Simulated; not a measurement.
# As8Nd4, r2SCAN: a self-consistent calculation at fixed positions

Program: an electronic-structure code (development build), plane waves with its own PAW datasets. The cell is strained, with displaced atoms. It was generated, and needn't be a real material.

## Input

Lengths are in Å, energies in eV and positions fractional. Keys for the starting density, mixing and convergence are left out.

```yaml
crystal:
  lattice:
    - [4.072532, 0.079469, 0.012859]
    - [0.131931, 6.883442, 0.038101]
    - [1.125768, 0.077232, 9.910539]
  atoms:
    - { symbol: As, position: [0.269765, 0.652366, 0.182692] }
    - { symbol: As, position: [0.212983, 0.152346, 0.338835] }
    - { symbol: As, position: [0.689432, 0.364222, 0.834325] }
    - { symbol: As, position: [0.786398, 0.867281, 0.675932] }
    - { symbol: As, position: [0.800498, 0.391572, 0.439433] }
    - { symbol: As, position: [0.69953, 0.855437, 0.042516] }
    - { symbol: As, position: [0.134225, 0.633741, 0.556859] }
    - { symbol: As, position: [0.337217, 0.110497, 0.949926] }
    - { symbol: Nd, position: [0.805872, 0.348138, 0.137473] }
    - { symbol: Nd, position: [0.743425, 0.826258, 0.353632] }
    - { symbol: Nd, position: [0.207315, 0.681869, 0.857623] }
    - { symbol: Nd, position: [0.23558, 0.188289, 0.643184] }
kpoints:
  mp_grid: { grid: [5, 3, 2], shift: [0.5, 0.5, 0.0] }
magnetization:
  spin_polarized: false
scf:
  occupations: { method: fermi_dirac }
  lower_state_search: standard
hamiltonian:
  pseudopotentials: { kind: paw }
  xc: r2scan
basis:
  ecutwfc: 500
```

## Result

- Free energy: -68299.3066 eV per cell, -5691.6089 eV per atom (its zero depends on the PAW datasets)
- Energy extrapolated to zero smearing: -68298.6400 eV per cell
- Valence electrons: 176
- k-points at the start of the run: 16
- Spin: not polarised

Electrons near each atom are the smooth valence density's integral over a sphere (radii in Å: As 1.40, Nd 1.40). The spheres may overlap, only waves up to 11 Å⁻¹ are summed, and the values aren't ionic charges.

| Atom | Electrons |
|---|---|
| As 1 | 14.22 |
| As 2 | 14.18 |
| As 3 | 14.20 |
| As 4 | 14.27 |
| As 5 | 14.11 |
| As 6 | 14.14 |
| As 7 | 14.19 |
| As 8 | 14.10 |
| Nd 9 | 11.51 |
| Nd 10 | 11.55 |
| Nd 11 | 11.57 |
| Nd 12 | 11.52 |

Long-wave Fourier components of the smooth valence density, as its integral over the cell times exp(-iG·r), in electrons:

| h k l | d, Å | Re | Im |
|---|---|---|---|
| 0 0 1 | 9.906 | 0.43 | 0.39 |
| 0 1 0 | 6.879 | -2.45 | 4.13 |
| 0 1 1 | 5.680 | 7.63 | 5.24 |
| 0 1 -1 | 5.622 | 6.69 | -1.04 |
| 0 0 2 | 4.953 | 3.17 | 4.07 |
| 1 0 0 | 4.043 | 7.11 | 2.57 |
| 0 1 2 | 4.041 | 21.7 | -0.07 |
| 0 1 -2 | 3.999 | -19.0 | -1.37 |
| 1 0 1 | 3.905 | -22.8 | -0.59 |
| 1 0 -1 | 3.600 | -20.0 | 2.33 |
| 1 1 0 | 3.544 | -12.5 | 1.48 |
| 1 1 1 | 3.456 | -9.87 | -0.02 |
| 0 2 0 | 3.440 | -26.9 | 3.14 |
| 1 -1 0 | 3.430 | -6.47 | -8.04 |

This state isn't known to be the ground state.
